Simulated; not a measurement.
# Bi2Se2, r2SCAN: a self-consistent calculation at fixed positions

Program: an electronic-structure code (development build), plane waves with its own PAW datasets. The cell matches entry 4342497 of the Crystallography Open Database, at 1.004 times its volume per atom.

## Input

Lengths are in Å, energies in eV and positions fractional. Keys for the starting density, mixing and convergence are left out.

```yaml
crystal:
  lattice:
    - [3.086695, 2.937252, 0.0]
    - [3.086695, -2.937252, 0.0]
    - [1.003028, 0.0, -11.460083]
  atoms:
    - { symbol: Bi, position: [0.8018, 0.8018, 0.3518] }
    - { symbol: Bi, position: [0.1982, 0.1982, 0.6482] }
    - { symbol: Se, position: [0.7311, 0.7311, 0.5971] }
    - { symbol: Se, position: [0.2689, 0.2689, 0.4029] }
kpoints:
  mp_grid: { grid: [4, 4, 2], shift: [0.0, 0.0, 0.5] }
magnetization:
  spin_polarized: false
scf:
  occupations: { method: gaussian, width: 0.0374 }
  lower_state_search: "off"
hamiltonian:
  pseudopotentials: { kind: paw }
  xc: r2scan
basis:
  ecutwfc: 500
```

## Result

- Free energy: -35778.1644 eV per cell, -8944.5411 eV per atom (its zero depends on the PAW datasets)
- Energy extrapolated to zero smearing: -35778.1623 eV per cell
- Valence electrons: 62
- k-points at the start of the run: 10
- Spin: not polarised

Electrons near each atom are the smooth valence density's integral over a sphere (radii in Å: Bi 1.40, Se 1.40). The spheres may overlap, only waves up to 11 Å⁻¹ are summed, and the values aren't ionic charges.

| Atom | Electrons |
|---|---|
| Bi 1 | 12.66 |
| Bi 2 | 12.66 |
| Se 3 | 14.94 |
| Se 4 | 14.94 |

Long-wave Fourier components of the smooth valence density, as the integral over the cell of the density times exp(-iG·r), in electrons:

| h k l | d, Å | Re | Im |
|---|---|---|---|
| 0 0 1 | 11.460 | -42.4 | 0.00 |
| 0 0 2 | 5.730 | 2.77 | 0.00 |
| 1 0 0 | 4.248 | 3.60 | 0.00 |
| 0 1 0 | 4.248 | 3.60 | 0.00 |
| 1 0 1 | 4.064 | -0.52 | 0.00 |
| 0 1 1 | 4.064 | -0.52 | 0.00 |
| 1 0 -1 | 3.907 | -2.07 | 0.00 |
| 0 1 -1 | 3.907 | -2.07 | 0.00 |
| 0 0 3 | 3.820 | 24.7 | 0.00 |
| 1 0 2 | 3.515 | 3.05 | 0.00 |
| 0 1 2 | 3.515 | 3.05 | 0.00 |
| 1 0 -2 | 3.318 | -8.34 | 0.00 |
| 0 1 -2 | 3.318 | -8.34 | 0.00 |
| 1 1 0 | 3.075 | -34.2 | 0.00 |

This state isn't known to be the ground state.
